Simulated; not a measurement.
# BaSnAg2Se4, PBE: a self-consistent calculation at fixed positions

Program: an electronic-structure code (development build), plane waves with its own PAW datasets. The cell is a known structure type with other elements put in, at an estimated volume. It was generated, and needn't be a real material.

## Input

Lengths are in Å, energies in eV and positions fractional. Keys for the starting density, mixing and convergence are left out.

```yaml
crystal:
  lattice:
    - [-3.73184, 4.250223, 3.588891]
    - [3.73184, -4.250223, 3.588891]
    - [3.73184, 4.250223, -3.588891]
  atoms:
    - { symbol: Ba, position: [0.0, 0.0, 0.0] }
    - { symbol: Sn, position: [0.5, 0.0, 0.5] }
    - { symbol: Ag, position: [0.2041, 0.5, 0.7041] }
    - { symbol: Ag, position: [0.7959, 0.5, 0.2959] }
    - { symbol: Se, position: [0.5335, 0.3959, 0.5262] }
    - { symbol: Se, position: [0.8697, 0.0073, 0.4738] }
    - { symbol: Se, position: [0.4665, 0.9927, 0.8624] }
    - { symbol: Se, position: [0.1303, 0.6041, 0.1376] }
kpoints:
  mp_grid: { grid: [4, 4, 3], shift: [0.5, 0.0, 0.0] }
magnetization:
  spin_polarized: false
scf:
  occupations: { method: fermi_dirac, width: 0.012 }
  lower_state_search: "off"
hamiltonian:
  pseudopotentials: { kind: paw }
  xc: pbe
basis:
  ecutwfc: 420
```

## Result

- Free energy: -49036.9680 eV per cell, -6129.6210 eV per atom (its zero depends on the PAW datasets)
- Energy extrapolated to zero smearing: -49036.9680 eV per cell
- Valence electrons: 126
- k-points at the start of the run: 24
- Spin: not polarised

Electrons near each atom are the smooth valence density's integral over a sphere (radii in Å: Ba 1.40, Sn 1.40, Ag 1.40, Se 1.40). The spheres may overlap, only waves up to 11 Å⁻¹ are summed, and the values aren't ionic charges.

| Atom | Electrons |
|---|---|
| Ba 1 | 7.29 |
| Sn 2 | 12.41 |
| Ag 3 | 17.98 |
| Ag 4 | 17.98 |
| Se 5 | 15.06 |
| Se 6 | 15.06 |
| Se 7 | 15.06 |
| Se 8 | 15.06 |

Long-wave Fourier components of the smooth valence density, as its integral over the cell times exp(-iG·r), in electrons:

| h k l | d, Å | Re | Im |
|---|---|---|---|
| 0 0 1 | 5.609 | -23.7 | 0.00 |
| 1 -1 0 | 5.609 | -23.7 | 0.00 |
| 0 1 -1 | 5.484 | -3.48 | 0.00 |
| 1 0 0 | 5.484 | -3.48 | 0.00 |
| 0 1 0 | 5.174 | -9.29 | 0.00 |
| 1 0 -1 | 5.174 | -9.29 | 0.00 |
| 1 -1 1 | 4.250 | -36.7 | 0.00 |
| 1 -1 -1 | 3.732 | 5.35 | 0.00 |
| 1 1 -1 | 3.589 | 2.31 | 0.00 |
| 0 1 -2 | 3.284 | 32.7 | -35.4 |
| 1 0 1 | 3.284 | 32.7 | -35.4 |
| 1 -2 1 | 3.284 | 32.7 | -35.4 |
| 2 -1 0 | 3.284 | 32.7 | 35.4 |
| 0 1 1 | 3.085 | 7.64 | 23.9 |

This state isn't known to be the ground state.
